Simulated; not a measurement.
# GeAg2S4Sr, a composed functional: a self-consistent calculation at fixed positions

Program: an electronic-structure code (development build), plane waves with its own PAW datasets. The cell is a known structure type with other elements put in, at an estimated volume. It was generated, and needn't be a real material.

## Input

Lengths are in Å, energies in eV and positions fractional. Keys for the starting density, mixing and convergence are left out.

```yaml
crystal:
  lattice:
    - [-3.405992, 3.405992, 3.999097]
    - [3.405992, -3.405992, 3.999097]
    - [3.405992, 3.405992, -3.999097]
  atoms:
    - { symbol: Ge, position: [0.5, 0.5, 0.0] }
    - { symbol: Ag, position: [0.75, 0.25, 0.5] }
    - { symbol: Ag, position: [0.25, 0.75, 0.5] }
    - { symbol: S, position: [0.5323, 0.5323, 0.3766] }
    - { symbol: S, position: [0.4677, 0.8443, 0.0] }
    - { symbol: S, position: [0.1557, 0.1557, 0.6234] }
    - { symbol: S, position: [0.8443, 0.4677, 0.0] }
    - { symbol: Sr, position: [0.0, 0.0, 0.0] }
kpoints:
  mp_grid: { grid: [2, 2, 2], shift: [0, 0, 0] }
magnetization:
  spin_polarized: false
scf:
  occupations: { method: methfessel_paxton, width: 0.0194 }
hamiltonian:
  pseudopotentials: { kind: paw }
  xc:
    exchange: pbe
    correlation: pbe
    exx: { coeff: 0.315, omega: 0.195 }
basis:
  ecutwfc: 420
```

## Result

The hybrid ran on the mesh above. Its free energy and density were then corrected to a 4×4×4 mesh, by adding the change that a PBE run showed between the two meshes.

- Free energy: -26650.5620 eV per cell, -3331.3203 eV per atom (its zero depends on the PAW datasets)
- Valence electrons: 86
- k-points at the start of the run: 4
- Spin: not polarised

Electrons near each atom are the smooth valence density's integral over a sphere (radii in Å: Ge 1.40, Ag 1.40, S 1.32, Sr 1.40). The spheres may overlap, only waves up to 11 Å⁻¹ are summed, and the values aren't ionic charges.

| Atom | Electrons |
|---|---|
| Ge 1 | 13.42 |
| Ag 2 | 18.01 |
| Ag 3 | 18.01 |
| S 4 | 5.43 |
| S 5 | 5.43 |
| S 6 | 5.43 |
| S 7 | 5.43 |
| Sr 8 | 7.91 |

Long-wave Fourier components of the smooth valence density, as its integral over the cell times exp(-iG·r), in electrons:

| h k l | d, Å | Re | Im |
|---|---|---|---|
| 0 1 0 | 5.186 | -8.66 | 0.00 |
| 0 1 -1 | 5.186 | -8.66 | 0.00 |
| 1 0 0 | 5.186 | -8.66 | 0.00 |
| 1 0 -1 | 5.186 | -8.66 | 0.00 |
| 1 -1 0 | 4.817 | -11.0 | 0.00 |
| 0 0 1 | 4.817 | -11.0 | 0.00 |
| 1 1 -1 | 3.999 | -18.7 | 0.00 |
| 1 -1 1 | 3.406 | 33.8 | 0.00 |
| 1 -1 -1 | 3.406 | 33.8 | 0.00 |
| 0 2 -1 | 3.077 | 39.6 | 8.79 |
| 1 1 0 | 3.077 | 39.6 | -8.79 |
| 1 1 -2 | 3.077 | 39.6 | -8.79 |
| 2 0 -1 | 3.077 | 39.6 | 8.79 |
| 0 1 1 | 2.847 | -3.50 | 5.30 |

This state isn't known to be the ground state.
